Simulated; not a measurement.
# BSc6C2Ag4, r2SCAN: a self-consistent calculation at fixed positions

Program: an electronic-structure code (development build), plane waves with its own PAW datasets. The cell is a stack of two films. It was generated, and needn't be a real material.

## Input

Lengths are in Å, energies in eV and positions fractional. Keys for the starting density, mixing and convergence are left out.

```yaml
crystal:
  lattice:
    - [3.239937, -8.1e-05, -0.013447]
    - [-0.845642, -5.500729, 0.018455]
    - [-0.054753, -0.03576, 13.187646]
  atoms:
    - { symbol: B, position: [0.402857, 0.734293, 0.248237] }
    - { symbol: Sc, position: [0.058052, 0.101754, 0.15451] }
    - { symbol: Sc, position: [0.809315, 0.539158, 0.069343] }
    - { symbol: C, position: [0.280327, 0.479399, 0.208322] }
    - { symbol: C, position: [0.598393, 0.162044, 0.023488] }
    - { symbol: Ag, position: [0.502045, 0.90693, 0.361358] }
    - { symbol: Ag, position: [0.517087, 0.22482, 0.536509] }
    - { symbol: Ag, position: [0.509163, 0.566773, 0.708372] }
    - { symbol: Ag, position: [0.524951, 0.910594, 0.884071] }
    - { symbol: Sc, position: [0.99317, 0.387041, 0.356054] }
    - { symbol: Sc, position: [0.011328, 0.726068, 0.532727] }
    - { symbol: Sc, position: [0.993514, 0.072225, 0.70922] }
    - { symbol: Sc, position: [0.009518, 0.414197, 0.892482] }
kpoints:
  mp_grid: { grid: [6, 3, 2], shift: [0.0, 0.0, 0.5] }
magnetization:
  spin_polarized: false
scf:
  occupations: { method: fermi_dirac }
  lower_state_search: "off"
hamiltonian:
  pseudopotentials: { kind: paw }
  xc: r2scan
basis:
  ecutwfc: 500
```

## Result

- Free energy: -43917.8337 eV per cell, -3378.2949 eV per atom (its zero depends on the PAW datasets)
- Energy extrapolated to zero smearing: -43917.6857 eV per cell
- Valence electrons: 153
- k-points at the start of the run: 18
- Spin: not polarised

Electrons near each atom are the smooth valence density's integral over a sphere (radii in Å: B 1.15, Sc 1.40, C 1.06, Ag 1.40). The spheres may overlap, only waves up to 11 Å⁻¹ are summed, and the values aren't ionic charges.

| Atom | Electrons |
|---|---|
| B 1 | 3.54 |
| Sc 2 | 9.60 |
| Sc 3 | 9.70 |
| C 4 | 3.96 |
| C 5 | 3.56 |
| Ag 6 | 18.52 |
| Ag 7 | 18.16 |
| Ag 8 | 18.13 |
| Ag 9 | 18.10 |
| Sc 10 | 9.56 |
| Sc 11 | 9.45 |
| Sc 12 | 9.44 |
| Sc 13 | 9.53 |

Long-wave Fourier components of the smooth valence density, as its integral over the cell times exp(-iG·r), in electrons:

| h k l | d, Å | Re | Im |
|---|---|---|---|
| 0 0 1 | 13.187 | -11.8 | 10.6 |
| 0 0 2 | 6.594 | 0.27 | 8.91 |
| 0 1 0 | 5.501 | 4.17 | -1.46 |
| 0 1 1 | 5.087 | -5.82 | -3.02 |
| 0 1 -1 | 5.067 | 1.02 | 9.26 |
| 0 0 3 | 4.396 | 0.98 | -0.17 |
| 0 1 2 | 4.235 | -10.2 | 6.59 |
| 0 1 -2 | 4.213 | 16.9 | -27.0 |
| 0 1 3 | 3.443 | -4.64 | 17.6 |
| 0 1 -3 | 3.425 | -12.2 | 0.81 |
| 0 0 4 | 3.297 | -15.8 | -1.12 |
| 1 0 0 | 3.202 | -21.7 | 5.93 |
| 1 0 -1 | 3.117 | 15.7 | 16.4 |
| 1 0 1 | 3.107 | 6.75 | -6.88 |

This state isn't known to be the ground state.
